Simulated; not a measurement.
# Sc2Ge4, a composed functional +U: a self-consistent calculation at fixed positions

Program: an electronic-structure code (development build), plane waves with its own PAW datasets. The cell is a known structure type with other elements put in, then strained and with its atoms displaced. It was generated, and needn't be a real material.

## Input

Lengths are in Å, energies in eV and positions fractional. Keys for the starting density, mixing and convergence are left out.

```yaml
crystal:
  lattice:
    - [-0.007845, 3.758101, 3.787791]
    - [3.704302, 0.015601, 3.764345]
    - [3.707878, 3.738231, 0.012025]
  atoms:
    - { symbol: Sc, position: [0.994716, 0.990316, 0.015594] }
    - { symbol: Sc, position: [0.20886, 0.305058, 0.199299] }
    - { symbol: Ge, position: [0.643178, 0.577562, 0.67311] }
    - { symbol: Ge, position: [0.11924, 0.606214, 0.65342] }
    - { symbol: Ge, position: [0.616863, 0.619695, 0.074293] }
    - { symbol: Ge, position: [0.650322, 0.13433, 0.625444] }
kpoints:
  mp_grid: { grid: [4, 4, 4], shift: [0.0, 0.0, 0.0] }
magnetization:
  spin_polarized: false
scf:
  occupations: { method: tetrahedron }
  lower_state_search: "off"
hamiltonian:
  pseudopotentials: { kind: paw }
  xc: { exchange: rpw86, correlation: pbe }
  hubbard:
    projectors: all-electron-ortho-atomic
    sites: [{ species: Sc, l: d, u_eff: 6.75 }]
basis:
  ecutwfc: 420
```

## Result

- Free energy: -21605.0540 eV per cell, -3600.8423 eV per atom (its zero depends on the PAW datasets)
- Valence electrons: 78
- k-points at the start of the run: 36
- Spin: not polarised

Electrons near each atom are the smooth valence density's integral over a sphere (radii in Å: Sc 1.40, Ge 1.40). The spheres may overlap, only waves up to 11 Å⁻¹ are summed, and the values aren't ionic charges.

| Atom | Electrons |
|---|---|
| Sc 1 | 9.50 |
| Sc 2 | 9.53 |
| Ge 3 | 13.51 |
| Ge 4 | 13.29 |
| Ge 5 | 13.49 |
| Ge 6 | 13.24 |

Eigenvalues of the Hubbard occupation matrices (for one spin):

- Sc 1 3d: 0.08 0.09 0.10 0.12 0.44
- Sc 2 3d: 0.08 0.10 0.12 0.14 0.42

Long-wave Fourier components of the smooth valence density, as its integral over the cell times exp(-iG·r), in electrons:

| h k l | d, Å | Re | Im |
|---|---|---|---|
| 1 0 0 | 4.338 | -3.87 | 10.7 |
| 1 1 1 | 4.326 | -7.11 | -9.79 |
| 0 0 1 | 4.308 | 0.84 | 14.1 |
| 0 1 0 | 4.302 | -14.8 | 4.79 |
| 1 1 0 | 3.770 | 3.62 | 1.19 |
| 1 0 1 | 3.740 | -7.35 | -4.38 |
| 0 1 1 | 3.710 | -3.77 | -0.75 |
| 2 1 1 | 2.668 | 9.33 | 5.51 |
| 1 0 -1 | 2.648 | 11.5 | 1.10 |
| 0 1 -1 | 2.643 | 8.02 | 8.14 |
| 1 2 1 | 2.640 | 10.4 | 5.15 |
| 1 -1 0 | 2.635 | 9.19 | 1.26 |
| 1 1 2 | 2.632 | 12.9 | -3.64 |
| 2 1 0 | 2.276 | 11.4 | 21.5 |

This state isn't known to be the ground state.
